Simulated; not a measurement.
# Ca2Ti2N4, r2SCAN +U with spin-orbit coupling: a self-consistent calculation at fixed positions

Program: an electronic-structure code (development build), plane waves with its own PAW datasets. The cell is strained, with displaced atoms. It was generated, and needn't be a real material.

## Input

Lengths are in Å, energies in eV and positions fractional. Keys for the starting density, mixing and convergence are left out.

```yaml
crystal:
  lattice:
    - [4.00337, -0.003927, -0.021919]
    - [-0.003604, 3.656715, -0.024194]
    - [-0.041995, -0.050504, 7.646659]
  atoms:
    - { symbol: Ca, position: [0.228579, 0.728054, 0.850724] }
    - { symbol: Ca, position: [0.757677, 0.233718, 0.15664] }
    - { symbol: Ti, position: [0.243848, 0.727669, 0.402123], spin: 1, spin_axis: [-0.00549, -0.0066, 0.99996] }
    - { symbol: Ti, position: [0.765353, 0.258088, 0.592505], spin: 1, spin_axis: [-0.00549, -0.0066, 0.99996] }
    - { symbol: "N", position: [0.246212, 0.240304, 0.517497] }
    - { symbol: "N", position: [0.752013, 0.743733, 0.477231] }
    - { symbol: "N", position: [0.28267, 0.759704, 0.170127] }
    - { symbol: "N", position: [0.761053, 0.26701, 0.83803] }
kpoints:
  mp_grid: { grid: [5, 5, 3], shift: [0.5, 0.5, 0.5] }
magnetization:
  noncollinear: true
  spin_orbit: true
scf:
  occupations: { method: fermi_dirac }
hamiltonian:
  pseudopotentials: { kind: paw_fr }
  xc: r2scan
  hubbard:
    projectors: all-electron-ortho-atomic
    sites: [{ species: Ti, l: d, u_eff: 4.54 }]
basis:
  ecutwfc: 500
```

## Result

- Free energy: -10192.9764 eV per cell, -1274.1221 eV per atom (its zero depends on the PAW datasets)
- Energy extrapolated to zero smearing: -10192.9764 eV per cell
- Valence electrons: 64
- k-points at the start of the run: 75
- Spin: spinor wavefunctions, with every site's spin moment under 0.01 μB

Electrons near each atom are the smooth valence density's integral over a sphere (radii in Å: Ca 1.40, Ti 1.40, N 1.02). The spheres may overlap, only waves up to 11 Å⁻¹ are summed, and the values aren't ionic charges.

| Atom | Electrons |
|---|---|
| Ca 1 | 8.45 |
| Ca 2 | 8.44 |
| Ti 3 | 11.89 |
| Ti 4 | 11.69 |
| N 5 | 5.06 |
| N 6 | 5.06 |
| N 7 | 4.93 |
| N 8 | 4.86 |

Eigenvalues of the Hubbard occupation matrices (spin and orbital together):

- Ti 3 3d: 0.11 0.11 0.21 0.22 0.26 0.26 0.30 0.30 0.34 0.34
- Ti 4 3d: 0.12 0.12 0.20 0.20 0.25 0.25 0.30 0.30 0.33 0.33

Long-wave Fourier components of the smooth valence density, as its integral over the cell times exp(-iG·r), in electrons:

| h k l | d, Å | Re | Im |
|---|---|---|---|
| 0 0 1 | 7.646 | -12.4 | -0.81 |
| 1 0 0 | 4.003 | 2.00 | 0.09 |
| 0 0 2 | 3.823 | 5.45 | 0.93 |
| 0 1 0 | 3.656 | -1.91 | -0.06 |
| 1 0 -1 | 3.563 | 3.96 | -1.76 |
| 1 0 1 | 3.531 | -5.21 | 1.56 |
| 0 1 -1 | 3.316 | -5.53 | 1.56 |
| 0 1 1 | 3.282 | 7.24 | -1.05 |
| 1 0 -2 | 2.780 | -14.5 | -0.71 |
| 1 0 2 | 2.750 | 15.3 | 0.99 |
| 1 -1 0 | 2.703 | -23.2 | 1.82 |
| 1 1 0 | 2.697 | 22.8 | 0.06 |
| 0 1 -2 | 2.660 | 17.3 | 1.91 |
| 0 1 2 | 2.625 | -17.8 | -2.51 |

This state isn't known to be the ground state.
